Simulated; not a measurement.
# Y3Mo2Si4C2, r2SCAN: a self-consistent calculation at fixed positions

Program: an electronic-structure code (development build), plane waves with its own PAW datasets. The cell is a crystal's, with a point defect. It was generated, and needn't be a real material.

## Input

Lengths are in Å, energies in eV and positions fractional. Keys for the starting density, mixing and convergence are left out.

```yaml
crystal:
  lattice:
    - [7.037915, 0.094108, 0.045549]
    - [0.094108, 7.054972, -0.066737]
    - [0.027491, -0.040279, 4.100273]
  atoms:
    - { symbol: "Y", position: [0.191082, 0.678671, 0.506345] }
    - { symbol: "Y", position: [0.334898, 0.156463, 0.479454] }
    - { symbol: "Y", position: [0.809963, 0.316494, 0.506917] }
    - { symbol: Mo, position: [0.987464, 0.991017, 0.002354] }
    - { symbol: Mo, position: [0.475298, 0.502174, 0.987803] }
    - { symbol: Si, position: [0.616623, 0.135993, 0.995426] }
    - { symbol: Si, position: [0.8722, 0.644317, 0.976389] }
    - { symbol: Si, position: [0.368702, 0.869832, 0.001475] }
    - { symbol: Si, position: [0.130153, 0.392893, 0.000214] }
    - { symbol: C, position: [0.007042, 0.001104, 0.442972] }
    - { symbol: C, position: [0.499715, 0.514467, 0.509214] }
kpoints:
  mp_grid: { grid: [3, 3, 5], shift: [0.0, 0.0, 0.0] }
magnetization:
  spin_polarized: false
scf:
  occupations: { method: fermi_dirac }
  lower_state_search: "off"
hamiltonian:
  pseudopotentials: { kind: paw }
  xc: r2scan
basis:
  ecutwfc: 500
```

## Result

- Free energy: -24576.0274 eV per cell, -2234.1843 eV per atom (its zero depends on the PAW datasets)
- Energy extrapolated to zero smearing: -24575.9221 eV per cell
- Valence electrons: 85
- k-points at the start of the run: 23
- Spin: not polarised

Electrons near each atom are the smooth valence density's integral over a sphere (radii in Å: Y 1.40, Mo 1.40, Si 1.40, C 1.06). The spheres may overlap, only waves up to 11 Å⁻¹ are summed, and the values aren't ionic charges.

| Atom | Electrons |
|---|---|
| Y 1 | 9.08 |
| Y 2 | 8.98 |
| Y 3 | 8.95 |
| Mo 4 | 12.95 |
| Mo 5 | 12.87 |
| Si 6 | 3.42 |
| Si 7 | 3.19 |
| Si 8 | 3.40 |
| Si 9 | 3.44 |
| C 10 | 3.91 |
| C 11 | 3.77 |

Long-wave Fourier components of the smooth valence density, as its integral over the cell times exp(-iG·r), in electrons:

| h k l | d, Å | Re | Im |
|---|---|---|---|
| 0 1 0 | 7.052 | -2.81 | -6.21 |
| 1 0 0 | 7.035 | 1.96 | -9.42 |
| 1 1 0 | 5.049 | 27.0 | 3.02 |
| 1 -1 0 | 4.915 | 11.0 | -4.86 |
| 0 0 1 | 4.099 | 0.93 | -0.30 |
| 0 1 -1 | 3.575 | 2.66 | 8.63 |
| 1 0 1 | 3.563 | -1.98 | 3.29 |
| 0 2 0 | 3.526 | 12.4 | -5.67 |
| 1 0 -1 | 3.521 | -0.30 | 5.76 |
| 2 0 0 | 3.518 | 10.4 | 9.29 |
| 0 1 1 | 3.514 | 1.01 | 2.78 |
| 1 1 -1 | 3.189 | 7.00 | 2.55 |
| 1 2 0 | 3.187 | -10.3 | 4.54 |
| 1 -1 1 | 3.184 | 17.0 | 4.88 |

This state isn't known to be the ground state.
